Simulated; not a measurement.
# Au2Zr6, PBE: a self-consistent calculation at fixed positions

Program: an electronic-structure code (development build), plane waves with its own PAW datasets. The cell is disordered. It was generated, and needn't be a real material.

## Input

Lengths are in Å, energies in eV and positions fractional. Keys for the starting density, mixing and convergence are left out.

```yaml
crystal:
  lattice:
    - [5.776594, 1.143744, 0.570382]
    - [0.043279, 5.607924, -0.518854]
    - [0.166055, 0.091884, 5.326053]
  atoms:
    - { symbol: Au, position: [0.460137, 0.747682, 0.605266] }
    - { symbol: Au, position: [0.526389, 0.337815, 0.747304] }
    - { symbol: Zr, position: [0.987516, 0.077161, 0.401025] }
    - { symbol: Zr, position: [0.174134, 0.596698, 0.135663] }
    - { symbol: Zr, position: [0.162843, 0.128026, 0.878258] }
    - { symbol: Zr, position: [0.719698, 0.456402, 0.157378] }
    - { symbol: Zr, position: [0.838007, 0.807635, 0.815754] }
    - { symbol: Zr, position: [0.489089, 0.049568, 0.241918] }
kpoints:
  mp_grid: { grid: [3, 4, 4], shift: [0.0, 0.5, 0.0] }
magnetization:
  spin_polarized: false
scf:
  occupations: { method: fermi_dirac }
  lower_state_search: "off"
hamiltonian:
  pseudopotentials: { kind: paw }
  xc: pbe
basis:
  ecutwfc: 420
```

## Result

- Free energy: -51399.9517 eV per cell, -6424.9940 eV per atom (its zero depends on the PAW datasets)
- Energy extrapolated to zero smearing: -51399.8108 eV per cell
- Valence electrons: 110
- k-points at the start of the run: 24
- Spin: not polarised

Electrons near each atom are the smooth valence density's integral over a sphere (radii in Å: Au 1.40, Zr 1.40). The spheres may overlap, only waves up to 11 Å⁻¹ are summed, and the values aren't ionic charges.

| Atom | Electrons |
|---|---|
| Au 1 | 18.14 |
| Au 2 | 18.11 |
| Zr 3 | 10.24 |
| Zr 4 | 10.12 |
| Zr 5 | 10.35 |
| Zr 6 | 10.25 |
| Zr 7 | 10.18 |
| Zr 8 | 10.19 |

Long-wave Fourier components of the smooth valence density, as its integral over the cell times exp(-iG·r), in electrons:

| h k l | d, Å | Re | Im |
|---|---|---|---|
| 1 0 0 | 5.744 | -19.4 | -0.41 |
| 0 1 0 | 5.499 | 1.72 | -0.04 |
| 0 0 1 | 5.256 | 1.70 | 11.4 |
| 1 1 0 | 4.449 | 11.0 | -5.21 |
| 1 0 1 | 4.198 | 10.3 | -14.8 |
| 0 1 -1 | 4.010 | -5.96 | -5.91 |
| 1 -1 0 | 3.622 | 8.56 | -4.96 |
| 1 0 -1 | 3.621 | 10.7 | 13.5 |
| 0 1 1 | 3.619 | -9.68 | -9.04 |
| 1 1 1 | 3.450 | -11.5 | 15.9 |
| 1 1 -1 | 3.344 | -6.32 | 5.01 |
| 1 -1 1 | 3.235 | 3.25 | 5.13 |
| 2 0 0 | 2.872 | 18.0 | -3.27 |
| 2 1 0 | 2.789 | -4.58 | 2.88 |

This state isn't known to be the ground state.
